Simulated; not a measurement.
# ZrPt3Zn3Ag3, r2SCAN: a self-consistent calculation at fixed positions

Program: an electronic-structure code (development build), plane waves with its own PAW datasets. The cell is a stack of two films. It was generated, and needn't be a real material.

## Input

Lengths are in Å, energies in eV and positions fractional. Keys for the starting density, mixing and convergence are left out.

```yaml
crystal:
  lattice:
    - [3.524974, -0.007947, 0.0128]
    - [-0.007947, 3.520151, -0.018148]
    - [0.046582, -0.066048, 12.885728]
  atoms:
    - { symbol: Zr, position: [0.379291, 0.657927, 0.282301] }
    - { symbol: Pt, position: [0.357874, 0.217986, 0.103922] }
    - { symbol: Pt, position: [0.835843, 0.740448, 0.117374] }
    - { symbol: Pt, position: [0.870493, 0.229562, 0.313272] }
    - { symbol: Zn, position: [0.331942, 0.893147, 0.448795] }
    - { symbol: Zn, position: [0.309441, 0.99473, 0.639688] }
    - { symbol: Zn, position: [0.327042, 0.859153, 0.806737] }
    - { symbol: Ag, position: [0.728788, 0.427767, 0.544131] }
    - { symbol: Ag, position: [0.813076, 0.442778, 0.738396] }
    - { symbol: Ag, position: [0.92325, 0.319806, 0.918361] }
kpoints:
  mp_grid: { grid: [5, 5, 2], shift: [0.0, 0.5, 0.5] }
magnetization:
  spin_polarized: false
scf:
  occupations: { method: fermi_dirac }
  lower_state_search: "off"
hamiltonian:
  pseudopotentials: { kind: paw }
  xc: r2scan
basis:
  ecutwfc: 500
```

## Result

- Free energy: -74590.9017 eV per cell, -7459.0902 eV per atom (its zero depends on the PAW datasets)
- Energy extrapolated to zero smearing: -74590.8344 eV per cell
- Valence electrons: 159
- k-points at the start of the run: 25
- Spin: not polarised

Electrons near each atom are the smooth valence density's integral over a sphere (radii in Å: Zr 1.40, Pt 1.40, Zn 1.40, Ag 1.40). The spheres may overlap, only waves up to 11 Å⁻¹ are summed, and the values aren't ionic charges.

| Atom | Electrons |
|---|---|
| Zr 1 | 10.82 |
| Pt 2 | 17.37 |
| Pt 3 | 17.41 |
| Pt 4 | 17.50 |
| Zn 5 | 11.65 |
| Zn 6 | 11.58 |
| Zn 7 | 11.54 |
| Ag 8 | 18.29 |
| Ag 9 | 18.46 |
| Ag 10 | 18.17 |

Long-wave Fourier components of the smooth valence density, as its integral over the cell times exp(-iG·r), in electrons:

| h k l | d, Å | Re | Im |
|---|---|---|---|
| 0 0 1 | 12.885 | 0.22 | -0.79 |
| 0 0 2 | 6.442 | -9.71 | -9.88 |
| 0 0 3 | 4.295 | -8.14 | -8.51 |
| 1 0 0 | 3.525 | 5.83 | 13.9 |
| 0 1 0 | 3.520 | -10.1 | -16.9 |
| 1 0 1 | 3.406 | 9.94 | 2.60 |
| 0 1 -1 | 3.404 | -4.20 | 3.00 |
| 1 0 -1 | 3.394 | 16.4 | -4.03 |
| 0 1 1 | 3.387 | 1.76 | -12.5 |
| 0 0 4 | 3.221 | -9.14 | -17.6 |
| 0 1 -2 | 3.102 | -4.00 | -6.43 |
| 1 0 2 | 3.102 | -0.95 | 13.1 |
| 1 0 -2 | 3.083 | -4.78 | -12.5 |
| 0 1 2 | 3.076 | 7.07 | -5.38 |

This state isn't known to be the ground state.
